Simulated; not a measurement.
# Si2Ir6, a composed functional: a self-consistent calculation at fixed positions

Program: an electronic-structure code (development build), plane waves with its own PAW datasets. The cell is a known structure type with other elements put in, at an estimated volume. It was generated, and needn't be a real material.

## Input

Lengths are in Å, energies in eV and positions fractional. Keys for the starting density, mixing and convergence are left out.

```yaml
crystal:
  lattice:
    - [2.21473706, 3.83603448, 0.0]
    - [-2.21473706, 3.83603448, 0.0]
    - [0.0, 0.0, 7.87312022]
  atoms:
    - { symbol: Si, position: [0.3333, 0.3334, 0.25] }
    - { symbol: Si, position: [0.6666, 0.6667, 0.75] }
    - { symbol: Ir, position: [0.0, 0.0, 0.25] }
    - { symbol: Ir, position: [0.0, 0.0, 0.75] }
    - { symbol: Ir, position: [0.3333, 0.3334, 0.583] }
    - { symbol: Ir, position: [0.6666, 0.6667, 0.083] }
    - { symbol: Ir, position: [0.3333, 0.3334, 0.917] }
    - { symbol: Ir, position: [0.6667, 0.6667, 0.417] }
kpoints:
  mp_grid: { grid: [5, 5, 3], shift: [0.0, 0.0, 0.5] }
magnetization:
  spin_polarized: false
scf:
  occupations: { method: fermi_dirac, width: 0.0185 }
  lower_state_search: "off"
hamiltonian:
  pseudopotentials: { kind: paw }
  xc: { exchange: { b88: 0.33, rpbe: 0.67 }, correlation: lyp }
basis:
  ecutwfc: 420
```

## Result

- Free energy: -72937.1878 eV per cell, -9117.1485 eV per atom (its zero depends on the PAW datasets)
- Energy extrapolated to zero smearing: -72937.1777 eV per cell
- Valence electrons: 110
- k-points at the start of the run: 38
- Spin: not polarised

Electrons near each atom are the smooth valence density's integral over a sphere (radii in Å: Si 1.40, Ir 1.40). The spheres may overlap, only waves up to 11 Å⁻¹ are summed, and the values aren't ionic charges.

| Atom | Electrons |
|---|---|
| Si 1 | 3.53 |
| Si 2 | 3.53 |
| Ir 3 | 15.91 |
| Ir 4 | 15.91 |
| Ir 5 | 15.86 |
| Ir 6 | 15.86 |
| Ir 7 | 15.86 |
| Ir 8 | 15.86 |

Long-wave Fourier components of the smooth valence density, as the integral over the cell of the density times exp(-iG·r), in electrons:

| h k l | d, Å | Re | Im |
|---|---|---|---|
| 0 0 2 | 3.937 | -3.42 | 0.00 |
| 0 1 0 | 3.836 | -1.65 | 0.01 |
| 1 0 0 | 3.836 | -1.65 | 0.00 |
| 1 1 0 | 3.836 | -1.64 | 0.00 |
| 0 1 1 | 3.449 | 16.8 | -0.01 |
| 0 1 -1 | 3.449 | -16.8 | 0.01 |
| 1 0 1 | 3.449 | 16.8 | 0.00 |
| 1 0 -1 | 3.449 | -16.8 | -0.01 |
| 1 1 1 | 3.449 | -16.8 | 0.00 |
| 1 1 -1 | 3.449 | 16.8 | -0.01 |
| 0 1 2 | 2.747 | -26.4 | 0.00 |
| 0 1 -2 | 2.747 | -26.4 | 0.00 |
| 1 0 2 | 2.747 | -26.4 | 0.00 |
| 1 0 -2 | 2.747 | -26.4 | -0.01 |

This state isn't known to be the ground state.
